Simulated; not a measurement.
# Sb2Cd2Br2Se4, r2SCAN: a self-consistent calculation at fixed positions

Program: an electronic-structure code (development build), plane waves with its own PAW datasets. The cell is a known structure type with other elements put in, then strained and with its atoms displaced. It was generated, and needn't be a real material.

## Input

Lengths are in Å, energies in eV and positions fractional. Keys for the starting density, mixing and convergence are left out.

```yaml
crystal:
  lattice:
    - [0.000379, 4.036559, 0.000583]
    - [6.638057, -2.017655, -0.008844]
    - [0.204817, -0.001415, -9.961228]
  atoms:
    - { symbol: Sb, position: [0.273851, 0.550236, 0.336592] }
    - { symbol: Sb, position: [0.711221, 0.408001, 0.703046] }
    - { symbol: Cd, position: [0.003861, 0.02731, 0.000825] }
    - { symbol: Cd, position: [0.954843, 0.006461, 0.48907] }
    - { symbol: Br, position: [0.340975, 0.717515, 0.938973] }
    - { symbol: Br, position: [0.7071, 0.302989, 0.064749] }
    - { symbol: Se, position: [0.426274, 0.745161, 0.557169] }
    - { symbol: Se, position: [0.606351, 0.250859, 0.421983] }
    - { symbol: Se, position: [0.885925, 0.817208, 0.231649] }
    - { symbol: Se, position: [0.080502, 0.198531, 0.753154] }
kpoints:
  mp_grid: { grid: [5, 3, 2], shift: [0.5, 0.5, 0.5] }
magnetization:
  spin_polarized: false
scf:
  occupations: { method: cold, width: 0.0306 }
  lower_state_search: "off"
hamiltonian:
  pseudopotentials: { kind: paw }
  xc: r2scan
basis:
  ecutwfc: 500
```

## Result

- Free energy: -57036.8537 eV per cell, -5703.6854 eV per atom (its zero depends on the PAW datasets)
- Energy extrapolated to zero smearing: -57036.8537 eV per cell
- Valence electrons: 148
- k-points at the start of the run: 15
- Spin: not polarised

Electrons near each atom are the smooth valence density's integral over a sphere (radii in Å: Sb 1.40, Cd 1.40, Br 1.40, Se 1.40). The spheres may overlap, only waves up to 11 Å⁻¹ are summed, and the values aren't ionic charges.

| Atom | Electrons |
|---|---|
| Sb 1 | 12.86 |
| Sb 2 | 12.95 |
| Cd 3 | 18.60 |
| Cd 4 | 18.76 |
| Br 5 | 6.06 |
| Br 6 | 6.09 |
| Se 7 | 15.11 |
| Se 8 | 15.03 |
| Se 9 | 14.98 |
| Se 10 | 15.24 |

Long-wave Fourier components of the smooth valence density, as its integral over the cell times exp(-iG·r), in electrons:

| h k l | d, Å | Re | Im |
|---|---|---|---|
| 0 0 1 | 9.961 | -25.1 | -1.92 |
| 0 1 0 | 6.637 | 19.6 | -7.03 |
| 0 1 1 | 5.580 | 27.5 | -3.84 |
| 0 1 -1 | 5.468 | -12.7 | 0.69 |
| 0 0 2 | 4.981 | 16.5 | 5.66 |
| 0 1 2 | 4.026 | 42.1 | 1.01 |
| 0 1 -2 | 3.942 | 21.8 | 5.76 |
| 1 0 0 | 3.862 | 22.2 | 8.58 |
| 1 -1 0 | 3.862 | 26.0 | 12.9 |
| 1 -1 -1 | 3.609 | 15.3 | -3.88 |
| 1 0 1 | 3.608 | 23.4 | -2.89 |
| 1 0 -1 | 3.594 | 14.6 | -2.33 |
| 1 -1 1 | 3.593 | 4.15 | -9.46 |
| 0 0 3 | 3.320 | 8.40 | -11.7 |

This state isn't known to be the ground state.
